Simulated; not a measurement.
# K16F15, r2SCAN: a self-consistent calculation at fixed positions

Program: an electronic-structure code (development build), plane waves with its own PAW datasets. The cell is a crystal's, with a point defect. It was generated, and needn't be a real material.

## Input

Lengths are in Å, energies in eV and positions fractional. Keys for the starting density, mixing and convergence are left out.

```yaml
crystal:
  lattice:
    - [-5.35525046, 5.35525046, 5.35525046]
    - [5.35525046, -5.35525046, 5.35525046]
    - [5.35525046, 5.35525046, -5.35525046]
  atoms:
    - { symbol: K, position: [0.0, 0.0, 0.0], spin: 0.1667 }
    - { symbol: K, position: [0.0, 0.25, 0.75], spin: 0.1667 }
    - { symbol: K, position: [0.0, 0.5, 0.5] }
    - { symbol: K, position: [0.0, 0.75, 0.25] }
    - { symbol: K, position: [0.25, 0.0, 0.75], spin: 0.1667 }
    - { symbol: K, position: [0.25, 0.25, 0.5] }
    - { symbol: K, position: [0.25, 0.5, 0.25], spin: 0.1667 }
    - { symbol: K, position: [0.25, 0.75, 0.0] }
    - { symbol: K, position: [0.5, 0.0, 0.5] }
    - { symbol: K, position: [0.5, 0.25, 0.25], spin: 0.1667 }
    - { symbol: K, position: [0.5, 0.5, 0.0], spin: 0.1667 }
    - { symbol: K, position: [0.5, 0.75, 0.75] }
    - { symbol: K, position: [0.75, 0.0, 0.25] }
    - { symbol: K, position: [0.75, 0.25, 0.0] }
    - { symbol: K, position: [0.75, 0.5, 0.75] }
    - { symbol: K, position: [0.75, 0.75, 0.5] }
    - { symbol: F, position: [0.5, 0.5, 0.5] }
    - { symbol: F, position: [0.5, 0.75, 0.25] }
    - { symbol: F, position: [0.5, 0.0, 0.0] }
    - { symbol: F, position: [0.5, 0.25, 0.75] }
    - { symbol: F, position: [0.75, 0.5, 0.25] }
    - { symbol: F, position: [0.75, 0.75, 0.0] }
    - { symbol: F, position: [0.75, 0.0, 0.75] }
    - { symbol: F, position: [0.75, 0.25, 0.5] }
    - { symbol: F, position: [0.0, 0.5, 0.0] }
    - { symbol: F, position: [0.0, 0.75, 0.75] }
    - { symbol: F, position: [0.0, 0.0, 0.5] }
    - { symbol: F, position: [0.0, 0.25, 0.25] }
    - { symbol: F, position: [0.25, 0.5, 0.75] }
    - { symbol: F, position: [0.25, 0.75, 0.5] }
    - { symbol: F, position: [0.25, 0.0, 0.25] }
kpoints:
  mp_grid: { grid: [3, 3, 3], shift: [0.0, 0.0, 0.0] }
magnetization:
  spin_polarized: true
scf:
  occupations: { method: fermi_dirac }
hamiltonian:
  pseudopotentials: { kind: paw }
  xc: r2scan
basis:
  ecutwfc: 500
```

## Result

- Free energy: -36869.5386 eV per cell, -1189.3400 eV per atom (its zero depends on the PAW datasets)
- Energy extrapolated to zero smearing: -36869.5373 eV per cell
- Valence electrons: 249
- k-points at the start of the run: 4
- Spin: collinear

Electrons near each atom are the smooth valence density's integral over a sphere (radii in Å: K 1.40, F 0.96). The spheres may overlap, only waves up to 11 Å⁻¹ are summed, and the values aren't ionic charges. The spin moments are the program's own, from other spheres that don't overlap.

| Atom | Electrons | Spin moment, μB |
|---|---|---|
| K 1 | 7.87 | 0.02 |
| K 2 | 7.87 | 0.02 |
| K 3 | 7.86 | 0.00 |
| K 4 | 7.86 | 0.00 |
| K 5 | 7.87 | 0.02 |
| K 6 | 7.86 | 0.00 |
| K 7 | 7.87 | 0.02 |
| K 8 | 7.86 | 0.00 |
| K 9 | 7.86 | 0.00 |
| K 10 | 7.87 | 0.02 |
| K 11 | 7.87 | 0.02 |
| K 12 | 7.86 | 0.00 |
| K 13 | 7.86 | 0.00 |
| K 14 | 7.86 | 0.00 |
| K 15 | 7.86 | 0.00 |
| K 16 | 7.86 | 0.00 |
| F 17 | 6.72 | 0.00 |
| F 18 | 6.72 | 0.00 |
| F 19 | 6.72 | 0.00 |
| F 20 | 6.72 | 0.00 |
| F 21 | 6.72 | 0.00 |
| F 22 | 6.72 | 0.00 |
| F 23 | 6.72 | 0.00 |
| F 24 | 6.72 | 0.00 |
| F 25 | 6.72 | 0.00 |
| F 26 | 6.72 | 0.00 |
| F 27 | 6.72 | 0.00 |
| F 28 | 6.72 | 0.00 |
| F 29 | 6.72 | 0.00 |
| F 30 | 6.72 | 0.00 |
| F 31 | 6.72 | 0.00 |

Long-wave Fourier components of the smooth valence density, as its integral over the cell times exp(-iG·r), in electrons:

| h k l | d, Å | Re | Im |
|---|---|---|---|
| 0 0 1 | 7.574 | -6.79 | 0.00 |
| 0 1 0 | 7.574 | 0.00 | 6.79 |
| 0 1 -1 | 7.574 | 0.00 | 6.79 |
| 1 0 0 | 7.574 | 0.00 | 6.79 |
| 1 0 -1 | 7.574 | 0.00 | 6.79 |
| 1 -1 0 | 7.574 | -6.79 | 0.00 |
| 1 1 -1 | 5.355 | 6.57 | 0.00 |
| 1 -1 1 | 5.355 | -6.57 | 0.00 |
| 1 -1 -1 | 5.355 | -6.57 | 0.00 |
| 0 1 1 | 4.372 | 0.00 | 6.30 |
| 0 1 -2 | 4.372 | 0.00 | 6.30 |
| 0 2 -1 | 4.372 | 6.30 | 0.00 |
| 1 0 1 | 4.372 | 0.00 | 6.30 |
| 1 0 -2 | 4.372 | 0.00 | 6.30 |

This state isn't known to be the ground state.
